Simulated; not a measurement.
# O2NaNi, CAM-B3LYP: a self-consistent calculation at fixed positions

Program: an electronic-structure code (development build), plane waves with its own PAW datasets. The cell is a known structure type with other elements put in, then strained and with its atoms displaced. It was generated, and needn't be a real material.

## Input

Lengths are in Å, energies in eV and positions fractional. Keys for the starting density, mixing and convergence are left out.

```yaml
crystal:
  lattice:
    - [2.721491, 0.010759, -0.0361]
    - [1.380928, 5.240716, 0.091691]
    - [1.317414, 0.038325, 3.096679]
  atoms:
    - { symbol: O, position: [0.446729, 0.230365, 0.96032], spin: 0.0 }
    - { symbol: O, position: [0.623392, 0.775731, 0.03342], spin: 0.0 }
    - { symbol: Na, position: [0.996374, 0.465095, 0.517067], spin: 0.0 }
    - { symbol: Ni, position: [0.009874, 0.011741, 0.986907], spin: 2.0 }
kpoints:
  mp_grid: { grid: [7, 4, 6], shift: [0, 0, 0] }
magnetization:
  spin_polarized: true
scf:
  occupations: { method: fermi_dirac }
hamiltonian:
  pseudopotentials: { kind: paw }
  xc: cam_b3lyp
basis:
  ecutwfc: 420
```

## Result

- Free energy: -8474.0062 eV per cell, -2118.5016 eV per atom (its zero depends on the PAW datasets)
- Energy extrapolated to zero smearing: -8474.0062 eV per cell
- Valence electrons: 39
- k-points at the start of the run: 86
- Spin: collinear
- Total spin moment of the cell: about 1.0 μB

Electrons near each atom are the smooth valence density's integral over a sphere (radii in Å: O 0.95, Na 1.40, Ni 1.38). The spheres may overlap, only waves up to 11 Å⁻¹ are summed, and the values aren't ionic charges. The spin moments are the program's own, from other spheres that don't overlap.

| Atom | Electrons | Spin moment, μB |
|---|---|---|
| O 1 | 5.82 | 0.09 |
| O 2 | 5.70 | 0.03 |
| Na 3 | 8.59 | 0.00 |
| Ni 4 | 18.93 | 0.80 |

Long-wave Fourier components of the smooth valence density, as its integral over the cell times exp(-iG·r), in electrons:

| h k l | d, Å | Re | Im |
|---|---|---|---|
| 0 1 0 | 5.234 | 9.79 | -2.89 |
| 0 0 1 | 3.112 | 15.8 | 2.03 |
| 0 1 1 | 2.713 | 22.1 | 0.77 |
| 0 1 -1 | 2.639 | 17.6 | 0.08 |
| 0 2 0 | 2.617 | 10.2 | 1.13 |
| 1 0 0 | 2.451 | 11.7 | 0.83 |
| 1 1 0 | 2.446 | 1.18 | -1.89 |
| 1 1 1 | 2.413 | 11.9 | 1.53 |
| 1 0 1 | 2.392 | 0.63 | 1.80 |
| 1 -1 0 | 2.047 | 7.84 | 0.65 |
| 1 2 0 | 2.037 | 19.2 | -0.87 |
| 0 2 1 | 2.035 | 0.06 | -2.37 |
| 1 2 1 | 2.034 | 8.32 | -3.94 |
| 1 -1 1 | 1.996 | 19.1 | -1.29 |

This state isn't known to be the ground state.
